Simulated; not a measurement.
# La2Co2O3Se4Hf2Si2, revPBE: a self-consistent calculation at fixed positions

Program: an electronic-structure code (development build), plane waves with its own PAW datasets. The cell is a stack of two films. It was generated, and needn't be a real material.

## Input

Lengths are in Å, energies in eV and positions fractional. Keys for the starting density, mixing and convergence are left out.

```yaml
crystal:
  lattice:
    - [8.97501, -0.03593, 0.017946]
    - [0.412898, 3.778584, 0.00308]
    - [0.016861, 0.004937, 8.492853]
  atoms:
    - { symbol: La, position: [0.912845, 0.894472, 0.263477] }
    - { symbol: La, position: [0.624567, 0.53316, 0.075629] }
    - { symbol: Co, position: [0.280385, 0.208933, 0.16592] }
    - { symbol: Co, position: [0.31915, 0.702673, 0.434562] }
    - { symbol: O, position: [0.796288, 0.458061, 0.278158] }
    - { symbol: O, position: [0.750703, 0.970865, 0.034765] }
    - { symbol: O, position: [0.277344, 0.693704, 0.170924] }
    - { symbol: Se, position: [0.143223, 0.252138, 0.497103] }
    - { symbol: Se, position: [0.514453, 0.076258, 0.384825] }
    - { symbol: Hf, position: [0.809957, 0.901324, 0.651187] }
    - { symbol: Hf, position: [0.30143, 0.391604, 0.856476] }
    - { symbol: Si, position: [0.562645, 0.901001, 0.836294] }
    - { symbol: Si, position: [0.559335, 0.385299, 0.668896] }
    - { symbol: Se, position: [0.185384, 0.885728, 0.648626] }
    - { symbol: Se, position: [0.946332, 0.421373, 0.828807] }
kpoints:
  mp_grid: { grid: [2, 5, 2], shift: [0.0, 0.5, 0.0] }
magnetization:
  spin_polarized: false
scf:
  occupations: { method: fermi_dirac }
  lower_state_search: "off"
hamiltonian:
  pseudopotentials: { kind: paw }
  xc: revpbe
basis:
  ecutwfc: 420
```

## Result

- Free energy: -79108.6927 eV per cell, -5273.9128 eV per atom (its zero depends on the PAW datasets)
- Energy extrapolated to zero smearing: -79108.4943 eV per cell
- Valence electrons: 198
- k-points at the start of the run: 12
- Spin: not polarised

Electrons near each atom are the smooth valence density's integral over a sphere (radii in Å: La 1.40, Co 1.39, O 0.95, Se 1.40, Hf 1.40, Si 1.40). The spheres may overlap, only waves up to 11 Å⁻¹ are summed, and the values aren't ionic charges.

| Atom | Electrons |
|---|---|
| La 1 | 8.49 |
| La 2 | 8.56 |
| Co 3 | 16.83 |
| Co 4 | 16.72 |
| O 5 | 5.78 |
| O 6 | 5.71 |
| O 7 | 5.57 |
| Se 8 | 15.83 |
| Se 9 | 14.97 |
| Hf 10 | 23.84 |
| Hf 11 | 23.81 |
| Si 12 | 3.70 |
| Si 13 | 3.41 |
| Se 14 | 15.99 |
| Se 15 | 15.07 |

Long-wave Fourier components of the smooth valence density, as its integral over the cell times exp(-iG·r), in electrons:

| h k l | d, Å | Re | Im |
|---|---|---|---|
| 1 0 0 | 8.926 | 1.45 | -30.6 |
| 0 0 1 | 8.493 | -18.8 | 13.7 |
| 1 0 1 | 6.165 | -12.1 | 28.8 |
| 1 0 -1 | 6.141 | -1.24 | -15.9 |
| 2 0 0 | 4.463 | -52.4 | 28.3 |
| 0 0 2 | 4.246 | -12.9 | 1.72 |
| 2 0 1 | 3.957 | -7.16 | 3.39 |
| 2 0 -1 | 3.944 | 1.18 | 16.6 |
| 1 0 2 | 3.840 | 5.29 | -27.3 |
| 1 0 -2 | 3.829 | -28.7 | 5.85 |
| 0 1 0 | 3.780 | 6.80 | -8.27 |
| 1 1 0 | 3.620 | -20.2 | 20.3 |
| 0 1 1 | 3.455 | -33.6 | -24.7 |
| 0 1 -1 | 3.452 | -25.0 | -12.7 |

This state isn't known to be the ground state.
